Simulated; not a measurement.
# SbMn2Na3O5, r2SCAN: a self-consistent calculation at fixed positions

Program: an electronic-structure code (development build), plane waves with its own PAW datasets. The cell is a crystal's, with a point defect. It was generated, and needn't be a real material.

## Input

Lengths are in Å, energies in eV and positions fractional. Keys for the starting density, mixing and convergence are left out.

```yaml
crystal:
  lattice:
    - [2.749606, 4.666038, 0.087507]
    - [2.878394, -4.740587, -0.067342]
    - [1.884817, -0.1134, -5.542485]
  atoms:
    - { symbol: Sb, position: [0.993316, 0.992885, 0.994119] }
    - { symbol: Mn, position: [0.672552, 0.296216, 0.028327] }
    - { symbol: Mn, position: [0.355212, 0.682786, 0.994319] }
    - { symbol: Na, position: [0.477616, 0.503632, 0.502305] }
    - { symbol: Na, position: [0.845923, 0.174806, 0.495181] }
    - { symbol: Na, position: [0.18247, 0.827122, 0.516174] }
    - { symbol: O, position: [0.647789, 0.939058, 0.202729] }
    - { symbol: O, position: [0.036544, 0.35578, 0.799146] }
    - { symbol: O, position: [0.39611, 0.055193, 0.80219] }
    - { symbol: O, position: [0.942034, 0.620154, 0.22007] }
    - { symbol: O, position: [0.760365, 0.753197, 0.807206] }
kpoints:
  mp_grid: { grid: [4, 4, 3], shift: [0.0, 0.5, 0.0] }
magnetization:
  spin_polarized: false
scf:
  occupations: { method: fermi_dirac, width: 0.0116 }
  lower_state_search: "off"
hamiltonian:
  pseudopotentials: { kind: paw }
  xc: r2scan
basis:
  ecutwfc: 500
```

## Result

- Free energy: -21613.4325 eV per cell, -1964.8575 eV per atom (its zero depends on the PAW datasets)
- Energy extrapolated to zero smearing: -21613.4284 eV per cell
- Valence electrons: 102
- k-points at the start of the run: 24
- Spin: not polarised

Electrons near each atom are the smooth valence density's integral over a sphere (radii in Å: Sb 1.40, Mn 1.40, Na 1.40, O 0.95). The spheres may overlap, only waves up to 11 Å⁻¹ are summed, and the values aren't ionic charges.

| Atom | Electrons |
|---|---|
| Sb 1 | 13.65 |
| Mn 2 | 14.36 |
| Mn 3 | 14.27 |
| Na 4 | 8.33 |
| Na 5 | 8.39 |
| Na 6 | 8.35 |
| O 7 | 5.77 |
| O 8 | 5.72 |
| O 9 | 5.66 |
| O 10 | 5.64 |
| O 11 | 5.71 |

Long-wave Fourier components of the smooth valence density, as its integral over the cell times exp(-iG·r), in electrons:

| h k l | d, Å | Re | Im |
|---|---|---|---|
| 0 0 1 | 5.547 | 22.8 | 4.21 |
| 1 -1 0 | 4.700 | -7.72 | 4.63 |
| 0 1 0 | 4.670 | 4.97 | 5.02 |
| 1 0 0 | 4.610 | 0.89 | 6.95 |
| 0 1 1 | 4.240 | 7.21 | 2.98 |
| 1 0 1 | 4.106 | 6.29 | 5.53 |
| 1 -1 -1 | 3.645 | -2.10 | -3.91 |
| 1 -1 1 | 3.530 | -4.09 | 5.53 |
| 1 0 -1 | 3.165 | -9.22 | 3.85 |
| 0 1 -1 | 3.145 | 1.06 | -0.55 |
| 0 0 2 | 2.773 | 28.6 | 0.53 |
| 1 1 1 | 2.773 | 10.0 | -3.68 |
| 0 1 2 | 2.770 | -1.20 | -2.00 |
| 1 -2 0 | 2.720 | 3.73 | -8.49 |

This state isn't known to be the ground state.
